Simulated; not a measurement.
# Cs2TiCl6Na, a composed functional: a self-consistent calculation at fixed positions

Program: an electronic-structure code (development build), plane waves with its own PAW datasets. The cell is a known structure type with other elements put in, at an estimated volume. It was generated, and needn't be a real material.

## Input

Lengths are in Å, energies in eV and positions fractional. Keys for the starting density, mixing and convergence are left out.

```yaml
crystal:
  lattice:
    - [0.0, 5.18274924, 5.18274924]
    - [5.18274924, 0.0, 5.18274924]
    - [5.18274924, 5.18274924, 0.0]
  atoms:
    - { symbol: Cs, position: [0.75, 0.75, 0.75] }
    - { symbol: Cs, position: [0.25, 0.25, 0.25] }
    - { symbol: Ti, position: [0.5, 0.5, 0.5] }
    - { symbol: Cl, position: [0.26496, 0.73504, 0.73504] }
    - { symbol: Cl, position: [0.73504, 0.26496, 0.73504] }
    - { symbol: Cl, position: [0.73504, 0.26496, 0.26496] }
    - { symbol: Cl, position: [0.26496, 0.73504, 0.26496] }
    - { symbol: Cl, position: [0.73504, 0.73504, 0.26496] }
    - { symbol: Cl, position: [0.26496, 0.26496, 0.73504] }
    - { symbol: Na, position: [0.0, 0.0, 0.0] }
kpoints:
  mp_grid: { grid: [3, 3, 3], shift: [0.0, 0.0, 0.0] }
magnetization:
  spin_polarized: false
scf:
  occupations: { method: fermi_dirac, width: 0.0568 }
  lower_state_search: "off"
hamiltonian:
  pseudopotentials: { kind: paw }
  xc: { exchange: { pbe: 0.51, slater: 0.49 }, correlation: pbesol }
basis:
  ecutwfc: 420
```

## Result

- Free energy: -21434.0219 eV per cell, -2143.4022 eV per atom (its zero depends on the PAW datasets)
- Energy extrapolated to zero smearing: -21433.9608 eV per cell
- Valence electrons: 81
- k-points at the start of the run: 4
- Spin: not polarised

Electrons near each atom are the smooth valence density's integral over a sphere (radii in Å: Cs 1.40, Ti 1.40, Cl 1.28, Na 1.40). The spheres may overlap, only waves up to 11 Å⁻¹ are summed, and the values aren't ionic charges.

| Atom | Electrons |
|---|---|
| Cs 1 | 6.67 |
| Cs 2 | 6.67 |
| Ti 3 | 10.87 |
| Cl 4 | 6.21 |
| Cl 5 | 6.21 |
| Cl 6 | 6.21 |
| Cl 7 | 6.21 |
| Cl 8 | 6.21 |
| Cl 9 | 6.21 |
| Na 10 | 8.29 |

Long-wave Fourier components of the smooth valence density, as its integral over the cell times exp(-iG·r), in electrons:

| h k l | d, Å | Re | Im |
|---|---|---|---|
| 0 0 1 | 5.984 | -5.50 | 0.00 |
| 0 1 0 | 5.984 | -5.50 | 0.00 |
| 1 0 0 | 5.984 | -5.50 | 0.00 |
| 1 1 1 | 5.984 | -5.50 | 0.00 |
| 0 1 1 | 5.183 | 17.0 | 0.00 |
| 1 0 1 | 5.183 | 17.0 | 0.00 |
| 1 1 0 | 5.183 | 17.0 | 0.00 |
| 0 1 -1 | 3.665 | 15.1 | 0.00 |
| 1 0 -1 | 3.665 | 15.1 | 0.00 |
| 1 1 2 | 3.665 | 15.1 | 0.00 |
| 1 2 1 | 3.665 | 15.1 | 0.00 |
| 1 -1 0 | 3.665 | 15.1 | 0.00 |
| 2 1 1 | 3.665 | 15.1 | 0.00 |
| 0 0 2 | 2.992 | -12.7 | 0.00 |

This state isn't known to be the ground state.
